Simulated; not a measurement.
# Pb2V4O8, r2SCAN: a self-consistent calculation at fixed positions

Program: an electronic-structure code (development build), plane waves with its own PAW datasets. The cell is a known structure type with other elements put in, at an estimated volume. It was generated, and needn't be a real material.

## Input

Lengths are in Å, energies in eV and positions fractional. Keys for the starting density, mixing and convergence are left out.

```yaml
crystal:
  lattice:
    - [0.0, 4.531577, 4.531577]
    - [4.531577, 0.0, 4.531577]
    - [4.531577, 4.531577, 0.0]
  atoms:
    - { symbol: Pb, position: [0.0, 0.0, 0.0] }
    - { symbol: Pb, position: [0.25, 0.25, 0.25] }
    - { symbol: V, position: [0.625, 0.625, 0.625] }
    - { symbol: V, position: [0.125, 0.625, 0.625] }
    - { symbol: V, position: [0.625, 0.625, 0.125] }
    - { symbol: V, position: [0.625, 0.125, 0.625] }
    - { symbol: O, position: [0.394, 0.394, 0.394] }
    - { symbol: O, position: [0.432, 0.856, 0.856] }
    - { symbol: O, position: [0.394, 0.394, 0.818] }
    - { symbol: O, position: [0.856, 0.432, 0.856] }
    - { symbol: O, position: [0.818, 0.394, 0.394] }
    - { symbol: O, position: [0.856, 0.856, 0.856] }
    - { symbol: O, position: [0.394, 0.818, 0.394] }
    - { symbol: O, position: [0.856, 0.856, 0.432] }
kpoints:
  mp_grid: { grid: [4, 4, 4], shift: [0.0, 0.0, 0.0] }
magnetization:
  spin_polarized: false
scf:
  occupations: { method: gaussian, width: 0.0564 }
  lower_state_search: "off"
hamiltonian:
  pseudopotentials: { kind: paw }
  xc: r2scan
basis:
  ecutwfc: 500
```

## Result

- Free energy: -40062.2099 eV per cell, -2861.5864 eV per atom (its zero depends on the PAW datasets)
- Energy extrapolated to zero smearing: -40062.1908 eV per cell
- Valence electrons: 128
- k-points at the start of the run: 8
- Spin: not polarised

Electrons near each atom are the smooth valence density's integral over a sphere (radii in Å: Pb 1.40, V 1.40, O 0.95). The spheres may overlap, only waves up to 11 Å⁻¹ are summed, and the values aren't ionic charges.

| Atom | Electrons |
|---|---|
| Pb 1 | 12.04 |
| Pb 2 | 12.04 |
| V 3 | 12.25 |
| V 4 | 12.25 |
| V 5 | 12.25 |
| V 6 | 12.25 |
| O 7 | 5.70 |
| O 8 | 5.70 |
| O 9 | 5.70 |
| O 10 | 5.70 |
| O 11 | 5.70 |
| O 12 | 5.70 |
| O 13 | 5.70 |
| O 14 | 5.70 |

Long-wave Fourier components of the smooth valence density, as its integral over the cell times exp(-iG·r), in electrons:

| h k l | d, Å | Re | Im |
|---|---|---|---|
| 0 0 1 | 5.233 | -9.90 | 9.90 |
| 0 1 0 | 5.233 | -9.90 | 9.90 |
| 1 0 0 | 5.233 | -9.90 | 9.90 |
| 1 1 1 | 5.233 | -9.90 | -9.90 |
| 0 1 -1 | 3.204 | 18.0 | 0.00 |
| 1 0 -1 | 3.204 | 18.0 | 0.00 |
| 1 1 2 | 3.204 | 18.0 | 0.00 |
| 1 2 1 | 3.204 | 18.0 | 0.00 |
| 1 -1 0 | 3.204 | 18.0 | 0.00 |
| 2 1 1 | 3.204 | 18.0 | 0.00 |
| 0 1 2 | 2.733 | 16.1 | 16.1 |
| 0 2 1 | 2.733 | 16.1 | 16.1 |
| 1 0 2 | 2.733 | 16.1 | 16.1 |
| 1 1 -1 | 2.733 | 16.1 | -16.1 |

This state isn't known to be the ground state.
